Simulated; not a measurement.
# Ta2LuPd2, a composed functional: a self-consistent calculation at fixed positions

Program: an electronic-structure code (development build), plane waves with its own PAW datasets. The cell is a known structure type with other elements put in, at an estimated volume. It was generated, and needn't be a real material.

## Input

Lengths are in Å, energies in eV and positions fractional. Keys for the starting density, mixing and convergence are left out.

```yaml
crystal:
  lattice:
    - [0.0, 4.084121, 0.0]
    - [4.084121, 0.0, 0.0]
    - [2.04206, 2.04206, -4.955906]
  atoms:
    - { symbol: Ta, position: [0.37, 0.37, 0.26] }
    - { symbol: Ta, position: [0.63, 0.63, 0.74] }
    - { symbol: Lu, position: [0.0, 0.0, 0.0] }
    - { symbol: Pd, position: [0.75, 0.25, 0.5] }
    - { symbol: Pd, position: [0.25, 0.75, 0.5] }
kpoints:
  mp_grid: { grid: [3, 3, 3], shift: [0, 0, 0] }
magnetization:
  spin_polarized: false
scf:
  occupations: { method: fermi_dirac }
hamiltonian:
  pseudopotentials: { kind: paw }
  xc: { exchange: pbe, correlation: pbe, exx: { coeff: 0.446 } }
basis:
  ecutwfc: 420
```

## Result

The hybrid ran on the mesh above. Its free energy and density were then corrected to a 5×5×4 mesh, by adding the change that a PBE run showed between the two meshes.

- Free energy: -48534.7203 eV per cell, -9706.9441 eV per atom (its zero depends on the PAW datasets)
- Valence electrons: 87
- k-points at the start of the run: 6
- Spin: not polarised

Electrons near each atom are the smooth valence density's integral over a sphere (radii in Å: Ta 1.40, Lu 1.40, Pd 1.40). The spheres may overlap, only waves up to 11 Å⁻¹ are summed, and the values aren't ionic charges.

| Atom | Electrons |
|---|---|
| Ta 1 | 11.89 |
| Ta 2 | 11.89 |
| Lu 3 | 22.92 |
| Pd 4 | 18.30 |
| Pd 5 | 18.30 |

Long-wave Fourier components of the smooth valence density, as its integral over the cell times exp(-iG·r), in electrons:

| h k l | d, Å | Re | Im |
|---|---|---|---|
| 0 0 1 | 4.956 | -10.1 | 0.00 |
| 0 1 0 | 3.776 | 7.89 | 0.00 |
| 1 0 0 | 3.776 | 7.89 | 0.00 |
| 0 1 1 | 3.776 | 7.89 | 0.00 |
| 1 0 1 | 3.776 | 7.89 | 0.00 |
| 1 1 1 | 2.888 | 6.68 | 0.00 |
| 1 -1 0 | 2.888 | 6.66 | 0.00 |
| 0 1 -1 | 2.569 | 23.6 | 0.00 |
| 1 0 -1 | 2.569 | 23.6 | 0.00 |
| 0 1 2 | 2.569 | 23.6 | 0.00 |
| 1 0 2 | 2.569 | 23.6 | 0.00 |
| 1 1 0 | 2.495 | 34.2 | 0.00 |
| 1 1 2 | 2.495 | 34.2 | 0.00 |
| 1 -1 1 | 2.495 | 34.2 | 0.00 |

This state isn't known to be the ground state.
